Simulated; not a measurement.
# Co4VOsGe2, RPBE: a self-consistent calculation at fixed positions

Program: an electronic-structure code (development build), plane waves with its own PAW datasets. The cell is a crystal's, with a point defect. It was generated, and needn't be a real material.

## Input

Lengths are in Å, energies in eV and positions fractional. Keys for the starting density, mixing and convergence are left out.

```yaml
crystal:
  lattice:
    - [-2.881608, 5.766782, 2.892521]
    - [2.898031, -0.006223, 2.921389]
    - [2.904809, 2.901492, -0.013]
  atoms:
    - { symbol: Co, position: [0.111712, 0.361571, 0.252998] }
    - { symbol: Co, position: [0.639204, 0.879855, 0.265876] }
    - { symbol: Co, position: [0.369699, 0.123617, 0.760133] }
    - { symbol: Co, position: [0.888856, 0.661809, 0.714877] }
    - { symbol: V, position: [0.270723, 0.737951, 0.484679] }
    - { symbol: Os, position: [0.758058, 0.26061, 0.508141] }
    - { symbol: Ge, position: [0.99712, 0.017066, 0.957556] }
    - { symbol: Ge, position: [0.513628, 0.502451, 0.97174] }
kpoints:
  mp_grid: { grid: [3, 5, 5], shift: [0.5, 0.0, 0.0] }
magnetization:
  spin_polarized: false
scf:
  occupations: { method: gaussian, width: 0.1535 }
  lower_state_search: "off"
hamiltonian:
  pseudopotentials: { kind: paw }
  xc: rpbe
basis:
  ecutwfc: 420
```

## Result

- Free energy: -43438.7628 eV per cell, -5429.8453 eV per atom (its zero depends on the PAW datasets)
- Energy extrapolated to zero smearing: -43438.6782 eV per cell
- Valence electrons: 125
- k-points at the start of the run: 38
- Spin: not polarised

Electrons near each atom are the smooth valence density's integral over a sphere (radii in Å: Co 1.39, V 1.40, Os 1.40, Ge 1.40). The spheres may overlap, only waves up to 11 Å⁻¹ are summed, and the values aren't ionic charges.

| Atom | Electrons |
|---|---|
| Co 1 | 17.05 |
| Co 2 | 17.22 |
| Co 3 | 17.02 |
| Co 4 | 17.18 |
| V 5 | 12.41 |
| Os 6 | 15.11 |
| Ge 7 | 13.41 |
| Ge 8 | 13.29 |

Long-wave Fourier components of the smooth valence density, as its integral over the cell times exp(-iG·r), in electrons:

| h k l | d, Å | Re | Im |
|---|---|---|---|
| 1 0 0 | 6.673 | 2.50 | 4.37 |
| 0 1 0 | 3.525 | 2.24 | -1.26 |
| 1 0 1 | 3.507 | -0.34 | -3.42 |
| 0 1 1 | 3.499 | 1.32 | -1.00 |
| 0 0 1 | 3.369 | -2.75 | 3.91 |
| 1 -1 0 | 3.358 | 4.55 | 2.36 |
| 1 1 1 | 3.349 | 0.69 | 3.52 |
| 2 0 0 | 3.336 | 2.90 | 2.14 |
| 1 1 0 | 2.921 | -13.1 | -0.50 |
| 1 -1 -1 | 2.897 | -14.6 | -6.42 |
| 2 0 1 | 2.894 | -13.9 | 1.20 |
| 1 0 -1 | 2.674 | -2.79 | -2.74 |
| 2 1 1 | 2.658 | -7.33 | 4.76 |
| 2 -1 0 | 2.656 | 0.36 | 3.83 |

This state isn't known to be the ground state.
